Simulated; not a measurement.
# Pb2S, a composed functional: a self-consistent calculation at fixed positions

Program: an electronic-structure code (development build), plane waves with its own PAW datasets. The cell is a known structure type with other elements put in, then strained and with its atoms displaced. It was generated, and needn't be a real material.

## Input

Lengths are in Å, energies in eV and positions fractional. Keys for the starting density, mixing and convergence are left out.

```yaml
crystal:
  lattice:
    - [-0.034427, 3.537955, 3.558015]
    - [3.492144, 0.02411, 3.499478]
    - [3.526207, 3.513481, -0.009953]
  atoms:
    - { symbol: Pb, position: [0.279882, 0.285384, 0.267915] }
    - { symbol: Pb, position: [0.814446, 0.699118, 0.72521] }
    - { symbol: S, position: [0.026642, 0.962844, 0.032123] }
kpoints:
  mp_grid: { grid: [5, 5, 5], shift: [0.5, 0.5, 0.5] }
magnetization:
  spin_polarized: false
scf:
  occupations: { method: gaussian, width: 0.0166 }
  lower_state_search: "off"
hamiltonian:
  pseudopotentials: { kind: paw }
  xc: { exchange: rpbe, correlation: pbe }
basis:
  ecutwfc: 420
```

## Result

- Free energy: -24748.2924 eV per cell, -8249.4308 eV per atom (its zero depends on the PAW datasets)
- Energy extrapolated to zero smearing: -24748.2923 eV per cell
- Valence electrons: 34
- k-points at the start of the run: 63
- Spin: not polarised

Electrons near each atom are the smooth valence density's integral over a sphere (radii in Å: Pb 1.40, S 1.32). The spheres may overlap, only waves up to 11 Å⁻¹ are summed, and the values aren't ionic charges.

| Atom | Electrons |
|---|---|
| Pb 1 | 11.96 |
| Pb 2 | 11.95 |
| S 3 | 5.22 |

Long-wave Fourier components of the smooth valence density, as its integral over the cell times exp(-iG·r), in electrons:

| h k l | d, Å | Re | Im |
|---|---|---|---|
| 1 0 0 | 4.115 | 5.88 | -1.30 |
| 0 0 1 | 4.077 | 1.26 | -0.81 |
| 1 1 1 | 4.062 | 9.30 | -1.79 |
| 0 1 0 | 4.025 | -1.35 | 0.61 |
| 1 1 0 | 3.533 | -13.3 | 4.44 |
| 0 1 1 | 3.526 | -12.5 | -1.02 |
| 1 0 1 | 3.513 | -13.5 | 3.47 |
| 1 0 -1 | 2.520 | 13.0 | -3.59 |
| 2 1 1 | 2.509 | 12.0 | -6.46 |
| 1 1 2 | 2.489 | 12.3 | -2.78 |
| 1 -1 0 | 2.489 | 12.1 | -4.44 |
| 0 1 -1 | 2.474 | 13.4 | 1.12 |
| 1 2 1 | 2.472 | 11.6 | -1.58 |
| 2 1 0 | 2.148 | 1.44 | -0.34 |

This state isn't known to be the ground state.
